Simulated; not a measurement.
# La3Ge7, PBE: a self-consistent calculation at fixed positions

Program: an electronic-structure code (development build), plane waves with its own PAW datasets. The cell is a known structure type with other elements put in, then strained and with its atoms displaced. It was generated, and needn't be a real material.

## Input

Lengths are in Å, energies in eV and positions fractional. Keys for the starting density, mixing and convergence are left out.

```yaml
crystal:
  lattice:
    - [4.242961, 0.003433, 0.000563]
    - [2.111691, -12.149123, -0.031232]
    - [-0.000574, -0.011265, -4.33945]
  atoms:
    - { symbol: La, position: [0.011022, 0.997649, 0.007092] }
    - { symbol: La, position: [0.16951, 0.643462, 0.00046] }
    - { symbol: La, position: [0.828416, 0.370725, 0.992565] }
    - { symbol: Ge, position: [0.498424, 0.004704, 0.49712] }
    - { symbol: Ge, position: [0.393419, 0.185428, 0.955023] }
    - { symbol: Ge, position: [0.585392, 0.810119, 0.994818] }
    - { symbol: Ge, position: [0.122362, 0.81768, 0.487276] }
    - { symbol: Ge, position: [0.904837, 0.192205, 0.509373] }
    - { symbol: Ge, position: [0.224396, 0.435296, 0.488448] }
    - { symbol: Ge, position: [0.709759, 0.586759, 0.52057] }
kpoints:
  mp_grid: { grid: [4, 2, 4], shift: [0.0, 0.5, 0.0] }
magnetization:
  spin_polarized: false
scf:
  occupations: { method: gaussian, width: 0.1154 }
  lower_state_search: "off"
hamiltonian:
  pseudopotentials: { kind: paw }
  xc: pbe
basis:
  ecutwfc: 420
```

## Result

- Free energy: -48820.0925 eV per cell, -4882.0092 eV per atom (its zero depends on the PAW datasets)
- Energy extrapolated to zero smearing: -48820.0725 eV per cell
- Valence electrons: 131
- k-points at the start of the run: 16
- Spin: not polarised

Electrons near each atom are the smooth valence density's integral over a sphere (radii in Å: La 1.40, Ge 1.40). The spheres may overlap, only waves up to 11 Å⁻¹ are summed, and the values aren't ionic charges.

| Atom | Electrons |
|---|---|
| La 1 | 8.41 |
| La 2 | 8.36 |
| La 3 | 8.32 |
| Ge 4 | 12.85 |
| Ge 5 | 12.81 |
| Ge 6 | 12.87 |
| Ge 7 | 12.84 |
| Ge 8 | 12.80 |
| Ge 9 | 12.93 |
| Ge 10 | 12.90 |

Long-wave Fourier components of the smooth valence density, as its integral over the cell times exp(-iG·r), in electrons:

| h k l | d, Å | Re | Im |
|---|---|---|---|
| 0 1 0 | 12.151 | 7.13 | 1.85 |
| 0 2 0 | 6.075 | -2.52 | -1.70 |
| 0 0 1 | 4.339 | -15.1 | 3.75 |
| 1 0 0 | 4.181 | -1.08 | -3.50 |
| 1 1 0 | 4.179 | -9.10 | -5.40 |
| 0 1 1 | 4.093 | 9.67 | 0.34 |
| 0 1 -1 | 4.080 | 3.44 | 0.22 |
| 0 3 0 | 4.050 | -16.8 | -0.37 |
| 1 -1 0 | 3.761 | -7.28 | 2.10 |
| 1 2 0 | 3.756 | 3.31 | 3.04 |
| 0 2 1 | 3.540 | -14.3 | -1.03 |
| 0 2 -1 | 3.522 | -23.2 | 3.98 |
| 1 -2 0 | 3.199 | -14.7 | -4.99 |
| 1 3 0 | 3.194 | -17.0 | 5.20 |

This state isn't known to be the ground state.
